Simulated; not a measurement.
# Hf4Pt4, PBE: a self-consistent calculation at fixed positions

Program: an electronic-structure code (development build), plane waves with its own PAW datasets. The cell is disordered. It was generated, and needn't be a real material.

## Input

Lengths are in Å, energies in eV and positions fractional. Keys for the starting density, mixing and convergence are left out.

```yaml
crystal:
  lattice:
    - [4.946391, 0.48022, -0.929611]
    - [-1.068115, 5.11747, -0.611817]
    - [-0.045113, 0.49802, 5.334868]
  atoms:
    - { symbol: Hf, position: [0.605789, 0.751752, 0.071174] }
    - { symbol: Hf, position: [0.929216, 0.621156, 0.530563] }
    - { symbol: Hf, position: [0.254218, 0.318302, 0.126588] }
    - { symbol: Hf, position: [0.440055, 0.893821, 0.528332] }
    - { symbol: Pt, position: [0.986053, 0.109879, 0.452659] }
    - { symbol: Pt, position: [0.794494, 0.220682, 0.812525] }
    - { symbol: Pt, position: [0.09509, 0.789664, 0.999814] }
    - { symbol: Pt, position: [0.366668, 0.384514, 0.673767] }
kpoints:
  mp_grid: { grid: [4, 4, 4], shift: [0.0, 0.0, 0.0] }
magnetization:
  spin_polarized: false
scf:
  occupations: { method: fermi_dirac }
  lower_state_search: "off"
hamiltonian:
  pseudopotentials: { kind: paw }
  xc: pbe
basis:
  ecutwfc: 420
```

## Result

- Free energy: -112978.6365 eV per cell, -14122.3296 eV per atom (its zero depends on the PAW datasets)
- Energy extrapolated to zero smearing: -112978.5305 eV per cell
- Valence electrons: 176
- k-points at the start of the run: 36
- Spin: not polarised

Electrons near each atom are the smooth valence density's integral over a sphere (radii in Å: Hf 1.40, Pt 1.40). The spheres may overlap, only waves up to 11 Å⁻¹ are summed, and the values aren't ionic charges.

| Atom | Electrons |
|---|---|
| Hf 1 | 24.35 |
| Hf 2 | 24.37 |
| Hf 3 | 24.23 |
| Hf 4 | 24.34 |
| Pt 5 | 17.59 |
| Pt 6 | 17.47 |
| Pt 7 | 17.30 |
| Pt 8 | 17.59 |

Long-wave Fourier components of the smooth valence density, as its integral over the cell times exp(-iG·r), in electrons:

| h k l | d, Å | Re | Im |
|---|---|---|---|
| 0 0 1 | 5.264 | -8.68 | 5.51 |
| 0 1 0 | 5.240 | -0.84 | 11.5 |
| 1 0 0 | 4.950 | 2.63 | -10.8 |
| 1 0 -1 | 3.994 | 1.77 | -2.32 |
| 0 1 -1 | 3.790 | -15.8 | 2.85 |
| 1 -1 0 | 3.773 | 10.3 | 14.9 |
| 0 1 1 | 3.642 | 0.01 | -4.26 |
| 1 1 0 | 3.446 | -24.9 | -4.77 |
| 1 0 1 | 3.313 | -20.4 | -3.62 |
| 1 -1 -1 | 3.244 | 13.9 | 35.4 |
| 1 1 -1 | 3.113 | 17.7 | -8.45 |
| 1 -1 1 | 2.916 | 32.7 | -9.44 |
| 1 1 1 | 2.698 | -1.27 | 26.2 |
| 0 0 2 | 2.632 | 44.2 | -35.2 |

This state isn't known to be the ground state.
